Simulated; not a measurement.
# Se4Sn5Sm2, r2SCAN: a self-consistent calculation at fixed positions

Program: an electronic-structure code (development build), plane waves with its own PAW datasets. The cell is a known structure type with other elements put in, at an estimated volume. It was generated, and needn't be a real material.

## Input

Lengths are in Å, energies in eV and positions fractional. Keys for the starting density, mixing and convergence are left out.

```yaml
crystal:
  lattice:
    - [0.0, 4.717232, 0.0]
    - [4.717232, 0.0, 0.0]
    - [2.358616, 2.358616, -13.346328]
  atoms:
    - { symbol: Se, position: [0.444, 0.444, 0.112] }
    - { symbol: Sn, position: [0.149, 0.149, 0.702] }
    - { symbol: Se, position: [0.539, 0.539, 0.922] }
    - { symbol: Sm, position: [0.683, 0.683, 0.634] }
    - { symbol: Sm, position: [0.0, 0.0, 0.0] }
    - { symbol: Sn, position: [0.289, 0.789, 0.422] }
    - { symbol: Sn, position: [0.789, 0.289, 0.422] }
    - { symbol: Sn, position: [0.401, 0.901, 0.198] }
    - { symbol: Sn, position: [0.901, 0.401, 0.198] }
    - { symbol: Se, position: [0.096, 0.596, 0.808] }
    - { symbol: Se, position: [0.596, 0.096, 0.808] }
kpoints:
  mp_grid: { grid: [4, 4, 2], shift: [0.5, 0.5, 0.0] }
magnetization:
  spin_polarized: false
scf:
  occupations: { method: fermi_dirac }
  lower_state_search: standard
hamiltonian:
  pseudopotentials: { kind: paw }
  xc: r2scan
basis:
  ecutwfc: 500
```

## Result

- Free energy: -68613.1523 eV per cell, -6237.5593 eV per atom (its zero depends on the PAW datasets)
- Energy extrapolated to zero smearing: -68612.9466 eV per cell
- Valence electrons: 166
- k-points at the start of the run: 12
- Spin: not polarised

Electrons near each atom are the smooth valence density's integral over a sphere (radii in Å: Se 1.40, Sn 1.40, Sm 1.40). The spheres may overlap, only waves up to 11 Å⁻¹ are summed, and the values aren't ionic charges.

| Atom | Electrons |
|---|---|
| Se 1 | 15.29 |
| Sn 2 | 12.22 |
| Se 3 | 15.03 |
| Sm 4 | 13.63 |
| Sm 5 | 13.62 |
| Sn 6 | 12.09 |
| Sn 7 | 12.09 |
| Sn 8 | 12.31 |
| Sn 9 | 12.31 |
| Se 10 | 15.11 |
| Se 11 | 15.11 |

Long-wave Fourier components of the smooth valence density, as its integral over the cell times exp(-iG·r), in electrons:

| h k l | d, Å | Re | Im |
|---|---|---|---|
| 0 0 1 | 13.346 | 22.7 | 12.5 |
| 0 0 2 | 6.673 | -15.1 | 2.30 |
| 0 1 0 | 4.645 | -12.1 | 0.80 |
| 0 1 1 | 4.645 | -12.1 | -0.81 |
| 1 0 0 | 4.645 | -12.1 | 0.80 |
| 1 0 1 | 4.645 | -12.1 | -0.81 |
| 0 0 3 | 4.449 | -19.4 | -19.5 |
| 0 1 2 | 4.168 | -3.85 | 9.08 |
| 0 1 -1 | 4.168 | -3.85 | -9.07 |
| 1 0 2 | 4.168 | -3.85 | 9.08 |
| 1 0 -1 | 4.168 | -3.85 | -9.07 |
| 0 1 3 | 3.535 | -0.73 | -3.67 |
| 0 1 -2 | 3.535 | -0.72 | 3.66 |
| 1 0 3 | 3.535 | -0.73 | -3.67 |

This state isn't known to be the ground state.
